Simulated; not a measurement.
# Cr4O6, ωPBEh: a self-consistent calculation at fixed positions

Program: an electronic-structure code (development build), plane waves with its own PAW datasets. The cell is strained, with displaced atoms. It was generated, and needn't be a real material.

## Input

Lengths are in Å, energies in eV and positions fractional. Keys for the starting density, mixing and convergence are left out.

```yaml
crystal:
  lattice:
    - [5.51052471, -0.00235421, -0.00051365]
    - [3.15877462, 4.50721049, -0.00046114]
    - [3.15960833, 1.64188903, 4.21102092]
  atoms:
    - { symbol: Cr, position: [0.09148873, 0.10317524, 0.10122877] }
    - { symbol: Cr, position: [0.40938422, 0.39978139, 0.40294607] }
    - { symbol: Cr, position: [0.90655029, 0.8995306, 0.89502926] }
    - { symbol: Cr, position: [0.59457433, 0.60357403, 0.60384693] }
    - { symbol: O, position: [0.70578536, 0.80020822, 0.2522844] }
    - { symbol: O, position: [0.24260683, 0.69768317, 0.80812554] }
    - { symbol: O, position: [0.8056008, 0.25005412, 0.69658938] }
    - { symbol: O, position: [0.30048256, 0.19419551, 0.74265118] }
    - { symbol: O, position: [0.75762163, 0.29986619, 0.20083292] }
    - { symbol: O, position: [0.19534361, 0.76182448, 0.3043173] }
kpoints:
  mp_grid: { grid: [3, 3, 3], shift: [0, 0, 0] }
magnetization:
  spin_polarized: false
scf:
  occupations: { method: fermi_dirac }
hamiltonian:
  pseudopotentials: { kind: paw }
  xc: wpbeh
basis:
  ecutwfc: 420
```

## Result

The hybrid ran on the mesh above. Its free energy and density were then corrected to a 4×4×4 mesh, by adding the change that a PBE run showed between the two meshes.

- Free energy: -16892.6556 eV per cell, -1689.2656 eV per atom (its zero depends on the PAW datasets)
- Valence electrons: 92
- k-points at the start of the run: 14
- Spin: not polarised

Electrons near each atom are the smooth valence density's integral over a sphere (radii in Å: Cr 1.40, O 0.95). The spheres may overlap, only waves up to 11 Å⁻¹ are summed, and the values aren't ionic charges.

| Atom | Electrons |
|---|---|
| Cr 1 | 18.31 |
| Cr 2 | 17.88 |
| Cr 3 | 18.17 |
| Cr 4 | 17.81 |
| O 5 | 6.29 |
| O 6 | 6.45 |
| O 7 | 6.32 |
| O 8 | 6.33 |
| O 9 | 6.51 |
| O 10 | 6.32 |

Long-wave Fourier components of the smooth valence density, as its integral over the cell times exp(-iG·r), in electrons:

| h k l | d, Å | Re | Im |
|---|---|---|---|
| 1 1 1 | 4.660 | -0.31 | -0.31 |
| 0 0 1 | 4.211 | -0.56 | 0.48 |
| 1 0 0 | 4.205 | 0.98 | 0.40 |
| 0 1 0 | 4.200 | 0.50 | 0.06 |
| 1 0 1 | 3.731 | 23.7 | -0.40 |
| 1 1 0 | 3.731 | 23.3 | -0.47 |
| 0 1 1 | 3.728 | 20.8 | -0.04 |
| 1 1 2 | 2.742 | -35.3 | 1.62 |
| 2 1 1 | 2.739 | -34.3 | 0.79 |
| 1 2 1 | 2.736 | -35.1 | -0.06 |
| 1 0 -1 | 2.548 | 24.9 | 0.12 |
| 0 1 -1 | 2.547 | 24.8 | 0.35 |
| 1 -1 0 | 2.543 | 25.0 | -0.23 |
| 2 1 2 | 2.363 | 0.49 | -1.73 |

This state isn't known to be the ground state.
